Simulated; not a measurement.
# CuO2H, HSE06: a self-consistent calculation at fixed positions

Program: an electronic-structure code (development build), plane waves with its own PAW datasets. The cell is a known structure type with other elements put in, at an estimated volume. It was generated, and needn't be a real material.

## Input

Lengths are in Å, energies in eV and positions fractional. Keys for the starting density, mixing and convergence are left out.

```yaml
crystal:
  lattice:
    - [3.00815, 0.0, 0.0]
    - [-1.504075, 2.605138, 0.0]
    - [0.0, -1.736756, 4.528178]
  atoms:
    - { symbol: Cu, position: [0.0, 0.0, 0.0], spin: 1.0 }
    - { symbol: O, position: [0.6, 0.2, 0.8] }
    - { symbol: O, position: [0.4091, 0.8182, 0.2273] }
    - { symbol: H, position: [0.4868, 0.9736, 0.4604] }
kpoints:
  mp_grid: { grid: [4, 5, 2], shift: [0, 0, 0] }
magnetization:
  spin_polarized: true
scf:
  occupations: { method: cold, width: 0.0259 }
hamiltonian:
  pseudopotentials: { kind: paw }
  xc: hse06
basis:
  ecutwfc: 420
```

## Result

The hybrid ran on the mesh above. Its free energy and density were then corrected to a 7×7×4 mesh, by adding the change that a PBE run showed between the two meshes.

- Free energy: -7771.6834 eV per cell, -1942.9209 eV per atom (its zero depends on the PAW datasets)
- Valence electrons: 32
- Spin: collinear
- Total spin moment of the cell: about 2.1 μB

Electrons near each atom are the smooth valence density's integral over a sphere (radii in Å: Cu 1.40, O 0.95, H 0.66). The spheres may overlap, only waves up to 11 Å⁻¹ are summed, and the values aren't ionic charges. The spin moments are the program's own, from other spheres that don't overlap.

| Atom | Electrons | Spin moment, μB |
|---|---|---|
| Cu 1 | 19.14 | 1.11 |
| O 2 | 5.65 | 0.47 |
| O 3 | 5.82 | 0.17 |
| H 4 | 0.87 | 0.00 |

Long-wave Fourier components of the smooth valence density, as its integral over the cell times exp(-iG·r), in electrons:

| h k l | d, Å | Re | Im |
|---|---|---|---|
| 0 0 1 | 4.528 | 18.2 | -0.39 |
| 0 1 -1 | 2.558 | 6.26 | -0.15 |
| 1 0 0 | 2.558 | 6.25 | 0.16 |
| 1 -1 0 | 2.558 | 6.27 | -0.15 |
| 0 1 0 | 2.432 | 16.0 | -0.08 |
| 1 0 -1 | 2.432 | 16.0 | 0.08 |
| 1 -1 1 | 2.432 | 16.0 | -0.08 |
| 0 0 2 | 2.264 | 6.37 | 1.23 |
| 0 1 -2 | 2.067 | 7.27 | -0.68 |
| 1 0 1 | 2.067 | 7.27 | 0.68 |
| 1 -1 -1 | 2.067 | 7.28 | -0.68 |
| 0 1 1 | 1.880 | 15.9 | -0.90 |
| 1 0 -2 | 1.880 | 15.9 | 0.90 |
| 1 -1 2 | 1.880 | 15.9 | -0.90 |

This state isn't known to be the ground state.
